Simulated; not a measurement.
# F12Ta2AgSe, a composed functional: a self-consistent calculation at fixed positions

Program: an electronic-structure code (development build), plane waves with its own PAW datasets. The cell is a crystal's, with a point defect. It was generated, and needn't be a real material.

## Input

Lengths are in Å, energies in eV and positions fractional. Keys for the starting density, mixing and convergence are left out.

```yaml
crystal:
  lattice:
    - [9.517109, 0.039785, -0.005459]
    - [-1.402659, 3.025661, 4.730153]
    - [-0.160169, -2.691223, 4.701772]
  atoms:
    - { symbol: F, position: [0.14661, 0.725869, 0.291657] }
    - { symbol: F, position: [0.885585, 0.266469, 0.729141] }
    - { symbol: F, position: [0.173017, 0.267508, 0.650071] }
    - { symbol: F, position: [0.817338, 0.711866, 0.377167] }
    - { symbol: F, position: [0.452313, 0.709624, 0.33269] }
    - { symbol: F, position: [0.557237, 0.318902, 0.68366] }
    - { symbol: F, position: [0.387896, 0.276043, 0.170914] }
    - { symbol: F, position: [0.634842, 0.750957, 0.812962] }
    - { symbol: F, position: [0.062315, 0.27202, 0.162347] }
    - { symbol: F, position: [0.891133, 0.751502, 0.824563] }
    - { symbol: Ta, position: [0.279947, 0.524473, 0.231677] }
    - { symbol: Ta, position: [0.744098, 0.481202, 0.797521] }
    - { symbol: F, position: [0.243027, 0.726283, 0.81639] }
    - { symbol: F, position: [0.724064, 0.271508, 0.169778] }
    - { symbol: Ag, position: [0.98692, 0.98008, 0.053066] }
    - { symbol: Se, position: [0.457122, 0.950792, 0.55972] }
kpoints:
  mp_grid: { grid: [2, 4, 4], shift: [0.0, 0.5, 0.5] }
magnetization:
  spin_polarized: false
scf:
  occupations: { method: fermi_dirac }
  lower_state_search: "off"
hamiltonian:
  pseudopotentials: { kind: paw }
  xc: { exchange: r2scan, correlation: pbe }
basis:
  ecutwfc: 500
```

## Result

- Free energy: -42683.7806 eV per cell, -2667.7363 eV per atom (its zero depends on the PAW datasets)
- Energy extrapolated to zero smearing: -42683.6068 eV per cell
- Valence electrons: 145
- k-points at the start of the run: 16
- Spin: not polarised

Electrons near each atom are the smooth valence density's integral over a sphere (radii in Å: F 0.96, Ta 1.40, Ag 1.40, Se 1.40). The spheres may overlap, only waves up to 11 Å⁻¹ are summed, and the values aren't ionic charges.

| Atom | Electrons |
|---|---|
| F 1 | 6.71 |
| F 2 | 6.70 |
| F 3 | 6.66 |
| F 4 | 6.76 |
| F 5 | 6.74 |
| F 6 | 6.72 |
| F 7 | 6.69 |
| F 8 | 6.69 |
| F 9 | 6.72 |
| F 10 | 6.79 |
| Ta 11 | 10.87 |
| Ta 12 | 11.50 |
| F 13 | 6.69 |
| F 14 | 6.80 |
| Ag 15 | 18.05 |
| Se 16 | 14.58 |

Long-wave Fourier components of the smooth valence density, as its integral over the cell times exp(-iG·r), in electrons:

| h k l | d, Å | Re | Im |
|---|---|---|---|
| 1 0 0 | 9.200 | 4.36 | -0.39 |
| 0 1 0 | 4.980 | -1.61 | 6.65 |
| 1 -1 0 | 4.936 | 5.26 | 1.10 |
| 0 0 1 | 4.802 | 7.09 | 1.42 |
| 0 1 1 | 4.715 | 1.74 | -4.58 |
| 2 0 0 | 4.600 | 4.68 | 9.98 |
| 1 -1 -1 | 4.482 | 8.33 | 4.48 |
| 1 0 1 | 4.424 | 5.50 | 0.60 |
| 1 0 -1 | 4.108 | 46.7 | 12.4 |
| 1 1 0 | 3.977 | 8.96 | -4.75 |
| 1 1 1 | 3.958 | 46.0 | -2.53 |
| 2 -1 0 | 3.910 | 45.9 | 9.27 |
| 2 -1 -1 | 3.576 | 11.3 | 0.08 |
| 2 0 1 | 3.482 | 3.78 | -6.52 |

This state isn't known to be the ground state.
